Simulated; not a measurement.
# Si4Ir4Er4, LDA: a self-consistent calculation at fixed positions

Program: an electronic-structure code (development build), plane waves with its own PAW datasets. The cell is strained, with displaced atoms. It was generated, and needn't be a real material.

## Input

Lengths are in Å, energies in eV and positions fractional. Keys for the starting density, mixing and convergence are left out.

```yaml
crystal:
  lattice:
    - [6.632137, 0.08078, 0.007836]
    - [0.04989, 4.158634, 0.018973]
    - [0.008662, 0.033957, 7.475589]
  atoms:
    - { symbol: Si, position: [0.27639, 0.192099, 0.348938] }
    - { symbol: Si, position: [0.233798, 0.784752, 0.903688] }
    - { symbol: Si, position: [0.782743, 0.285426, 0.126078] }
    - { symbol: Si, position: [0.722172, 0.702427, 0.612364] }
    - { symbol: Ir, position: [0.140318, 0.216126, 0.019985] }
    - { symbol: Ir, position: [0.357012, 0.7487, 0.578621] }
    - { symbol: Ir, position: [0.608247, 0.268314, 0.430173] }
    - { symbol: Ir, position: [0.847587, 0.746798, 0.941362] }
    - { symbol: Er, position: [0.003602, 0.26717, 0.690782] }
    - { symbol: Er, position: [0.529842, 0.763632, 0.157529] }
    - { symbol: Er, position: [0.546245, 0.216825, 0.821971] }
    - { symbol: Er, position: [0.009035, 0.702973, 0.334705] }
kpoints:
  mp_grid: { grid: [3, 4, 3], shift: [0.5, 0.0, 0.0] }
magnetization:
  spin_polarized: false
scf:
  occupations: { method: fermi_dirac, width: 0.1079 }
  lower_state_search: "off"
hamiltonian:
  pseudopotentials: { kind: paw }
  xc: lda
basis:
  ecutwfc: 420
```

## Result

- Free energy: -96544.5117 eV per cell, -8045.3760 eV per atom (its zero depends on the PAW datasets)
- Energy extrapolated to zero smearing: -96543.3603 eV per cell
- Valence electrons: 172
- k-points at the start of the run: 19
- Spin: not polarised

Electrons near each atom are the smooth valence density's integral over a sphere (radii in Å: Si 1.40, Ir 1.40, Er 1.40). The spheres may overlap, only waves up to 11 Å⁻¹ are summed, and the values aren't ionic charges.

| Atom | Electrons |
|---|---|
| Si 1 | 3.70 |
| Si 2 | 4.21 |
| Si 3 | 3.84 |
| Si 4 | 3.79 |
| Ir 5 | 16.39 |
| Ir 6 | 16.04 |
| Ir 7 | 16.18 |
| Ir 8 | 16.23 |
| Er 9 | 20.29 |
| Er 10 | 20.38 |
| Er 11 | 20.28 |
| Er 12 | 20.21 |

Long-wave Fourier components of the smooth valence density, as its integral over the cell times exp(-iG·r), in electrons:

| h k l | d, Å | Re | Im |
|---|---|---|---|
| 0 0 1 | 7.475 | 5.09 | 6.12 |
| 1 0 0 | 6.631 | -1.87 | 6.15 |
| 1 0 1 | 4.966 | 1.51 | 8.41 |
| 1 0 -1 | 4.955 | 0.30 | 3.08 |
| 0 1 0 | 4.158 | -0.84 | 0.06 |
| 0 0 2 | 3.738 | -1.97 | 5.19 |
| 0 1 1 | 3.647 | 44.7 | 3.71 |
| 0 1 -1 | 3.619 | -26.8 | -4.51 |
| 1 1 0 | 3.561 | -8.33 | -3.48 |
| 1 -1 0 | 3.485 | -8.62 | -2.82 |
| 2 0 0 | 3.315 | 46.8 | -16.9 |
| 1 0 2 | 3.259 | -16.7 | 1.93 |
| 1 0 -2 | 3.253 | 14.0 | -11.6 |
| 1 1 1 | 3.226 | -20.8 | -2.75 |

This state isn't known to be the ground state.
